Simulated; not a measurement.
# NdB6, PBE: a self-consistent calculation at fixed positions

Program: an electronic-structure code (development build), plane waves with its own PAW datasets. The cell is strained, with displaced atoms. It was generated, and needn't be a real material.

## Input

Lengths are in Å, energies in eV and positions fractional. Keys for the starting density, mixing and convergence are left out.

```yaml
crystal:
  lattice:
    - [4.070605, -0.055772, 0.007652]
    - [-0.055772, 3.989528, -0.076096]
    - [0.007652, -0.076096, 4.137297]
  atoms:
    - { symbol: Nd, position: [0.004181, 0.009922, 0.012966], spin: 0.06 }
    - { symbol: B, position: [0.251622, 0.488248, 0.480136], spin: 0.6 }
    - { symbol: B, position: [0.533252, 0.229196, 0.507905], spin: 0.6 }
    - { symbol: B, position: [0.785508, 0.446039, 0.491962], spin: 0.6 }
    - { symbol: B, position: [0.50318, 0.807207, 0.490654], spin: 0.6 }
    - { symbol: B, position: [0.528414, 0.543221, 0.13745], spin: 0.6 }
    - { symbol: B, position: [0.515752, 0.521353, 0.781026], spin: 0.6 }
kpoints:
  mp_grid: { grid: [5, 5, 4], shift: [0.5, 0.5, 0.5] }
magnetization:
  spin_polarized: true
scf:
  occupations: { method: cold, width: 0.2066 }
hamiltonian:
  pseudopotentials: { kind: paw }
  xc: pbe
basis:
  ecutwfc: 420
```

## Result

- Free energy: -8266.0458 eV per cell, -1180.8637 eV per atom (its zero depends on the PAW datasets)
- Valence electrons: 32
- Spin: collinear
- Total spin moment of the cell: about 3.3 μB

Electrons near each atom are the smooth valence density's integral over a sphere (radii in Å: Nd 1.40, B 1.15). The spheres may overlap, only waves up to 11 Å⁻¹ are summed, and the values aren't ionic charges. The spin moments are the program's own, from other spheres that don't overlap.

| Atom | Electrons | Spin moment, μB |
|---|---|---|
| Nd 1 | 11.57 | 3.19 |
| B 2 | 3.79 | -0.01 |
| B 3 | 4.31 | 0.00 |
| B 4 | 3.92 | 0.00 |
| B 5 | 3.67 | -0.01 |
| B 6 | 3.54 | 0.00 |
| B 7 | 4.19 | 0.00 |

Long-wave Fourier components of the smooth valence density, as the integral over the cell of the density times exp(-iG·r), in electrons:

| h k l | d, Å | Re | Im |
|---|---|---|---|
| 0 0 1 | 4.135 | 2.51 | -0.65 |
| 1 0 0 | 4.069 | 1.35 | 0.76 |
| 0 1 0 | 3.986 | 1.99 | -0.72 |
| 0 1 -1 | 2.925 | 7.06 | 1.36 |
| 1 0 1 | 2.905 | 7.53 | -1.20 |
| 1 0 -1 | 2.896 | 7.66 | 0.63 |
| 1 -1 0 | 2.888 | 7.45 | 0.60 |
| 0 1 1 | 2.818 | 6.97 | -0.06 |
| 1 1 0 | 2.809 | 8.14 | -1.27 |
| 1 -1 1 | 2.401 | 7.00 | 0.11 |
| 1 1 -1 | 2.350 | 5.55 | -0.81 |
| 1 -1 -1 | 2.336 | 6.13 | 0.23 |
| 1 1 1 | 2.298 | 4.99 | -0.82 |
| 0 0 2 | 2.067 | 5.39 | -0.70 |

This state isn't known to be the ground state. An open f shell has many self-consistent states, and a run often ends in a higher one.
